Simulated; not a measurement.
# In8I8Br, revPBE: a self-consistent calculation at fixed positions

Program: an electronic-structure code (development build), plane waves with its own PAW datasets. The cell is a crystal's, with a point defect. It was generated, and needn't be a real material.

## Input

Lengths are in Å, energies in eV and positions fractional. Keys for the starting density, mixing and convergence are left out.

```yaml
crystal:
  lattice:
    - [2.386803, 6.421077, 4.9827]
    - [7.27345, -6.474098, 4.996883]
    - [4.806484, -0.024426, -4.966852]
  atoms:
    - { symbol: In, position: [0.559152, 0.768056, 0.062262] }
    - { symbol: In, position: [0.068111, 0.264303, 0.086479] }
    - { symbol: In, position: [0.817376, 0.005718, 0.577826] }
    - { symbol: In, position: [0.317447, 0.50416, 0.578549] }
    - { symbol: In, position: [0.691255, 0.48692, 0.42121] }
    - { symbol: In, position: [0.193181, 0.989359, 0.426957] }
    - { symbol: In, position: [0.932904, 0.737011, 0.929266] }
    - { symbol: In, position: [0.447637, 0.230937, 0.934429] }
    - { symbol: I, position: [0.744324, 0.452552, 0.948442] }
    - { symbol: I, position: [0.246438, 0.957439, 0.946455] }
    - { symbol: I, position: [0.991341, 0.70909, 0.451317] }
    - { symbol: I, position: [0.49051, 0.202698, 0.443752] }
    - { symbol: I, position: [0.493219, 0.793777, 0.544928] }
    - { symbol: I, position: [0.01427, 0.294333, 0.561697] }
    - { symbol: I, position: [0.753303, 0.045377, 0.059167] }
    - { symbol: I, position: [0.250061, 0.54339, 0.044018] }
    - { symbol: Br, position: [0.549476, 0.010988, 0.754221] }
kpoints:
  mp_grid: { grid: [3, 2, 3], shift: [0.5, 0.5, 0.5] }
magnetization:
  spin_polarized: false
scf:
  occupations: { method: fermi_dirac }
  lower_state_search: "off"
hamiltonian:
  pseudopotentials: { kind: paw }
  xc: revpbe
total_charge: 2
basis:
  ecutwfc: 420
```

## Result

- Free energy: -107790.3063 eV per cell, -6340.6063 eV per atom (its zero depends on the PAW datasets)
- Energy extrapolated to zero smearing: -107790.1816 eV per cell
- Valence electrons: 245
- k-points at the start of the run: 9
- Spin: not polarised

Electrons near each atom are the smooth valence density's integral over a sphere (radii in Å: In 1.40, I 1.40, Br 1.40). The spheres may overlap, only waves up to 11 Å⁻¹ are summed, and the values aren't ionic charges.

| Atom | Electrons |
|---|---|
| In 1 | 11.21 |
| In 2 | 11.18 |
| In 3 | 11.23 |
| In 4 | 11.18 |
| In 5 | 11.17 |
| In 6 | 11.21 |
| In 7 | 11.18 |
| In 8 | 11.23 |
| I 9 | 15.02 |
| I 10 | 15.04 |
| I 11 | 15.02 |
| I 12 | 15.05 |
| I 13 | 15.04 |
| I 14 | 15.02 |
| I 15 | 15.07 |
| I 16 | 15.02 |
| Br 17 | 6.22 |

Long-wave Fourier components of the smooth valence density, as its integral over the cell times exp(-iG·r), in electrons:

| h k l | d, Å | Re | Im |
|---|---|---|---|
| 0 1 0 | 10.834 | 7.75 | -1.17 |
| 1 0 0 | 8.238 | -6.48 | -0.05 |
| 1 1 0 | 6.688 | -8.00 | 2.05 |
| 0 0 1 | 6.660 | 0.91 | 5.61 |
| 1 -1 0 | 6.435 | -7.31 | -0.06 |
| 0 1 1 | 6.070 | -1.41 | 3.67 |
| 1 0 -1 | 5.892 | -0.57 | 6.37 |
| 0 2 0 | 5.417 | 5.42 | 1.44 |
| 1 -1 -1 | 5.400 | -0.51 | 5.03 |
| 0 1 -1 | 5.346 | 0.50 | -4.34 |
| 1 1 -1 | 4.978 | -0.72 | 4.49 |
| 1 0 1 | 4.675 | -1.58 | -1.57 |
| 1 2 0 | 4.612 | -4.43 | 3.14 |
| 0 2 1 | 4.528 | 3.61 | 4.27 |

This state isn't known to be the ground state.
